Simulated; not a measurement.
# Co2Au6Rb4, r2SCAN: a self-consistent calculation at fixed positions

Program: an electronic-structure code (development build), plane waves with its own PAW datasets. The cell is a known structure type with other elements put in, at an estimated volume. It was generated, and needn't be a real material.

## Input

Lengths are in Å, energies in eV and positions fractional. Keys for the starting density, mixing and convergence are left out.

```yaml
crystal:
  lattice:
    - [5.393526, 0.0, 0.0]
    - [0.0, 6.424468, 0.0]
    - [0.0, 0.0, 8.619292]
  atoms:
    - { symbol: Co, position: [0.25, 0.5, 0.57444] }
    - { symbol: Co, position: [0.75, 0.5, 0.42556] }
    - { symbol: Au, position: [0.25, 0.20949, 0.78478] }
    - { symbol: Au, position: [0.25, 0.79051, 0.78478] }
    - { symbol: Au, position: [0.75, 0.79051, 0.21522] }
    - { symbol: Au, position: [0.75, 0.20949, 0.21522] }
    - { symbol: Au, position: [0.0, 0.0, 0.0] }
    - { symbol: Au, position: [0.5, 0.0, 0.0] }
    - { symbol: Rb, position: [0.25, 0.0, 0.3741] }
    - { symbol: Rb, position: [0.75, 0.0, 0.6259] }
    - { symbol: Rb, position: [0.25, 0.5, 0.1328] }
    - { symbol: Rb, position: [0.75, 0.5, 0.8672] }
kpoints:
  mp_grid: { grid: [4, 3, 2], shift: [0.5, 0.0, 0.0] }
magnetization:
  spin_polarized: false
scf:
  occupations: { method: fermi_dirac }
  lower_state_search: "off"
hamiltonian:
  pseudopotentials: { kind: paw }
  xc: r2scan
basis:
  ecutwfc: 500
```

## Result

- Free energy: -102352.5159 eV per cell, -8529.3763 eV per atom (its zero depends on the PAW datasets)
- Energy extrapolated to zero smearing: -102352.3642 eV per cell
- Valence electrons: 184
- k-points at the start of the run: 8
- Spin: not polarised

Electrons near each atom are the smooth valence density's integral over a sphere (radii in Å: Co 1.39, Au 1.40, Rb 1.40). The spheres may overlap, only waves up to 11 Å⁻¹ are summed, and the values aren't ionic charges.

| Atom | Electrons |
|---|---|
| Co 1 | 16.14 |
| Co 2 | 16.14 |
| Au 3 | 17.99 |
| Au 4 | 17.99 |
| Au 5 | 17.99 |
| Au 6 | 17.99 |
| Au 7 | 18.08 |
| Au 8 | 18.08 |
| Rb 9 | 7.51 |
| Rb 10 | 7.51 |
| Rb 11 | 7.51 |
| Rb 12 | 7.51 |

Long-wave Fourier components of the smooth valence density, as its integral over the cell times exp(-iG·r), in electrons:

| h k l | d, Å | Re | Im |
|---|---|---|---|
| 0 0 1 | 8.619 | 21.5 | 0.00 |
| 0 1 0 | 6.425 | 19.3 | 0.00 |
| 0 1 1 | 5.151 | 44.5 | 0.00 |
| 0 1 -1 | 5.151 | 44.5 | 0.00 |
| 1 0 1 | 4.572 | 55.4 | 0.00 |
| 1 0 -1 | 4.572 | -55.4 | 0.00 |
| 0 0 2 | 4.310 | -8.47 | 0.00 |
| 1 1 1 | 3.725 | 1.25 | 0.00 |
| 1 1 -1 | 3.725 | -1.25 | 0.00 |
| 1 -1 1 | 3.725 | 1.25 | 0.00 |
| 1 -1 -1 | 3.725 | -1.25 | 0.00 |
| 0 1 2 | 3.579 | -0.62 | 0.00 |
| 0 1 -2 | 3.579 | -0.62 | 0.00 |
| 1 0 2 | 3.367 | 0.23 | 0.00 |

This state isn't known to be the ground state.
